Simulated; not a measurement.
# Au4P6, r2SCAN: a self-consistent calculation at fixed positions

Program: an electronic-structure code (development build), plane waves with its own PAW datasets. The cell is a slab in vacuum. It was generated, and needn't be a real material.

## Input

Lengths are in Å, energies in eV and positions fractional. Keys for the starting density, mixing and convergence are left out.

```yaml
crystal:
  lattice:
    - [8.846429, 0.0, 0.0]
    - [2.390213, -7.384222, 0.0]
    - [0.0, 0.0, 12.20845]
  atoms:
    - { symbol: Au, position: [0.802678, 0.844797, 0.160388] }
    - { symbol: Au, position: [0.662974, 0.245346, 0.132802] }
    - { symbol: Au, position: [0.205017, 0.549252, 0.12371] }
    - { symbol: Au, position: [0.971615, 0.493783, 0.016864] }
    - { symbol: P, position: [0.338037, 0.077702, 0.197579] }
    - { symbol: P, position: [0.113067, 0.025841, 0.108571] }
    - { symbol: P, position: [0.39806, 0.25877, 0.089179] }
    - { symbol: P, position: [0.931139, 0.298434, 0.151564] }
    - { symbol: P, position: [0.071075, 0.806439, 0.199078] }
    - { symbol: P, position: [0.541324, 0.78374, 0.151482] }
kpoints:
  mp_grid: { grid: [2, 3, 1], shift: [0.0, 0.5, 0.0] }
magnetization:
  spin_polarized: false
scf:
  occupations: { method: fermi_dirac, width: 0.048 }
  lower_state_search: "off"
hamiltonian:
  pseudopotentials: { kind: paw }
  xc: r2scan
basis:
  ecutwfc: 500
```

## Result

- Free energy: -57202.5139 eV per cell, -5720.2514 eV per atom (its zero depends on the PAW datasets)
- Energy extrapolated to zero smearing: -57202.4909 eV per cell
- Valence electrons: 106
- k-points at the start of the run: 4
- Spin: not polarised

Electrons near each atom are the smooth valence density's integral over a sphere (radii in Å: Au 1.40, P 1.39). The spheres may overlap, only waves up to 11 Å⁻¹ are summed, and the values aren't ionic charges.

| Atom | Electrons |
|---|---|
| Au 1 | 17.83 |
| Au 2 | 17.80 |
| Au 3 | 18.06 |
| Au 4 | 17.82 |
| P 5 | 4.46 |
| P 6 | 4.53 |
| P 7 | 4.69 |
| P 8 | 4.44 |
| P 9 | 4.93 |
| P 10 | 4.04 |

Long-wave Fourier components of the smooth valence density, as the integral over the cell of the density times exp(-iG·r), in electrons:

| h k l | d, Å | Re | Im |
|---|---|---|---|
| 0 0 1 | 12.208 | 69.5 | -66.0 |
| 1 0 0 | 8.416 | 20.1 | 10.1 |
| 0 1 0 | 7.384 | -15.0 | -1.20 |
| 1 0 1 | 6.929 | 24.9 | 0.87 |
| 1 0 -1 | 6.929 | 9.33 | 10.4 |
| 1 1 0 | 6.660 | -13.6 | 29.8 |
| 0 1 1 | 6.318 | -16.4 | -5.93 |
| 0 1 -1 | 6.318 | -20.9 | -2.29 |
| 0 0 2 | 6.104 | 1.61 | -71.2 |
| 1 1 1 | 5.846 | 11.5 | 18.5 |
| 1 1 -1 | 5.846 | -36.4 | 17.3 |
| 1 0 2 | 4.941 | 20.0 | -8.64 |
| 1 0 -2 | 4.941 | 4.24 | 0.89 |
| 1 -1 0 | 4.858 | -20.3 | 2.14 |

This state isn't known to be the ground state.
